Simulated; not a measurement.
# Yb2Ni2Al4, PBE: a self-consistent calculation at fixed positions

Program: an electronic-structure code (development build), plane waves with its own PAW datasets. The cell matches entry 8104529 of the Crystallography Open Database, at 1.048 times its volume per atom.

## Input

Lengths are in Å, energies in eV and positions fractional. Keys for the starting density, mixing and convergence are left out.

```yaml
crystal:
  lattice:
    - [2.05169367, 5.02183028, 0.0]
    - [2.05169367, -5.02183028, 0.0]
    - [0.0, 0.0, -6.93072501]
  atoms:
    - { symbol: Yb, position: [0.4359, 0.5641, 0.75] }
    - { symbol: Yb, position: [0.5641, 0.4359, 0.25] }
    - { symbol: Ni, position: [0.7144, 0.2856, 0.75] }
    - { symbol: Ni, position: [0.2856, 0.7144, 0.25] }
    - { symbol: Al, position: [0.151, 0.849, 0.946] }
    - { symbol: Al, position: [0.849, 0.151, 0.446] }
    - { symbol: Al, position: [0.849, 0.151, 0.054] }
    - { symbol: Al, position: [0.151, 0.849, 0.554] }
kpoints:
  mp_grid: { grid: [5, 5, 3], shift: [0.0, 0.0, 0.0] }
magnetization:
  spin_polarized: true
scf:
  occupations: { method: fermi_dirac }
hamiltonian:
  pseudopotentials: { kind: paw }
  xc: pbe
basis:
  ecutwfc: 420
```

## Result

- Free energy: -41423.9454 eV per cell, -5177.9932 eV per atom (its zero depends on the PAW datasets)
- Energy extrapolated to zero smearing: -41423.7890 eV per cell
- Valence electrons: 96
- k-points at the start of the run: 18
- Spin: collinear, with every site's spin moment under 0.01 μB

Electrons near each atom are the smooth valence density's integral over a sphere (radii in Å: Yb 1.40, Ni 1.38, Al 1.40). The spheres may overlap, only waves up to 11 Å⁻¹ are summed, and the values aren't ionic charges.

| Atom | Electrons |
|---|---|
| Yb 1 | 22.09 |
| Yb 2 | 22.09 |
| Ni 3 | 17.82 |
| Ni 4 | 17.82 |
| Al 5 | 2.20 |
| Al 6 | 2.20 |
| Al 7 | 2.20 |
| Al 8 | 2.20 |

Long-wave Fourier components of the smooth valence density, as its integral over the cell times exp(-iG·r), in electrons:

| h k l | d, Å | Re | Im |
|---|---|---|---|
| 1 -1 0 | 5.022 | -3.08 | 0.00 |
| 1 -1 1 | 4.066 | -12.6 | 0.00 |
| 1 -1 -1 | 4.066 | 12.6 | 0.00 |
| 0 1 0 | 3.799 | -38.2 | 0.00 |
| 1 0 0 | 3.799 | -38.2 | 0.00 |
| 0 0 2 | 3.465 | -62.0 | 0.00 |
| 0 1 1 | 3.331 | 13.5 | 0.00 |
| 0 1 -1 | 3.331 | -13.5 | 0.00 |
| 1 0 1 | 3.331 | -13.5 | 0.00 |
| 1 0 -1 | 3.331 | 13.5 | 0.00 |
| 1 -1 2 | 2.852 | 1.52 | 0.00 |
| 1 -1 -2 | 2.852 | 1.52 | 0.00 |
| 1 -2 0 | 2.594 | 4.27 | 0.00 |
| 2 -1 0 | 2.594 | 4.27 | 0.00 |

This state isn't known to be the ground state.
